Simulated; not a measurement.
# Cl2F2Rh2, r2SCAN0: a self-consistent calculation at fixed positions

Program: an electronic-structure code (development build), plane waves with its own PAW datasets. The cell is a known structure type with other elements put in, at an estimated volume. It was generated, and needn't be a real material.

## Input

Lengths are in Å, energies in eV and positions fractional. Keys for the starting density, mixing and convergence are left out.

```yaml
crystal:
  lattice:
    - [3.897895, 0.0, 0.0]
    - [0.0, 3.897895, 0.0]
    - [0.0, 0.0, 6.397922]
  atoms:
    - { symbol: Cl, position: [0.25, 0.25, 0.6491] }
    - { symbol: Cl, position: [0.75, 0.75, 0.3509] }
    - { symbol: F, position: [0.75, 0.25, 0.0] }
    - { symbol: F, position: [0.25, 0.75, 0.0] }
    - { symbol: Rh, position: [0.25, 0.25, 0.20445] }
    - { symbol: Rh, position: [0.75, 0.75, 0.79555] }
kpoints:
  mp_grid: { grid: [3, 3, 2], shift: [0, 0, 0] }
magnetization:
  spin_polarized: false
scf:
  occupations: { method: fermi_dirac }
hamiltonian:
  pseudopotentials: { kind: paw }
  xc: r2scan0
basis:
  ecutwfc: 500
```

## Result

The hybrid ran on the mesh above. Its free energy and density were then corrected to a 5×5×3 mesh, by adding the change that an r2SCAN run showed between the two meshes.

- Free energy: -16605.7696 eV per cell, -2767.6283 eV per atom (its zero depends on the PAW datasets)
- Valence electrons: 62
- k-points at the start of the run: 6
- Spin: not polarised

Electrons near each atom are the smooth valence density's integral over a sphere (radii in Å: Cl 1.28, F 0.96, Rh 1.40). The spheres may overlap, only waves up to 11 Å⁻¹ are summed, and the values aren't ionic charges.

| Atom | Electrons |
|---|---|
| Cl 1 | 6.16 |
| Cl 2 | 6.16 |
| F 3 | 6.68 |
| F 4 | 6.68 |
| Rh 5 | 15.47 |
| Rh 6 | 15.47 |

Long-wave Fourier components of the smooth valence density, as its integral over the cell times exp(-iG·r), in electrons:

| h k l | d, Å | Re | Im |
|---|---|---|---|
| 0 0 1 | 6.398 | 14.6 | 0.00 |
| 0 1 1 | 3.329 | -15.4 | 0.00 |
| 0 1 -1 | 3.329 | 15.4 | 0.00 |
| 1 0 1 | 3.329 | -15.4 | 0.00 |
| 1 0 -1 | 3.329 | 15.4 | 0.00 |
| 0 0 2 | 3.199 | -9.89 | 0.00 |
| 1 1 0 | 2.756 | -15.3 | 0.00 |
| 1 -1 0 | 2.756 | 15.3 | 0.00 |
| 1 1 1 | 2.531 | 7.82 | 0.00 |
| 1 1 -1 | 2.531 | 7.82 | 0.00 |
| 1 -1 1 | 2.531 | -7.82 | 0.00 |
| 1 -1 -1 | 2.531 | -7.82 | 0.00 |
| 0 1 2 | 2.473 | -14.4 | 0.00 |
| 0 1 -2 | 2.473 | 14.4 | 0.00 |

This state isn't known to be the ground state.
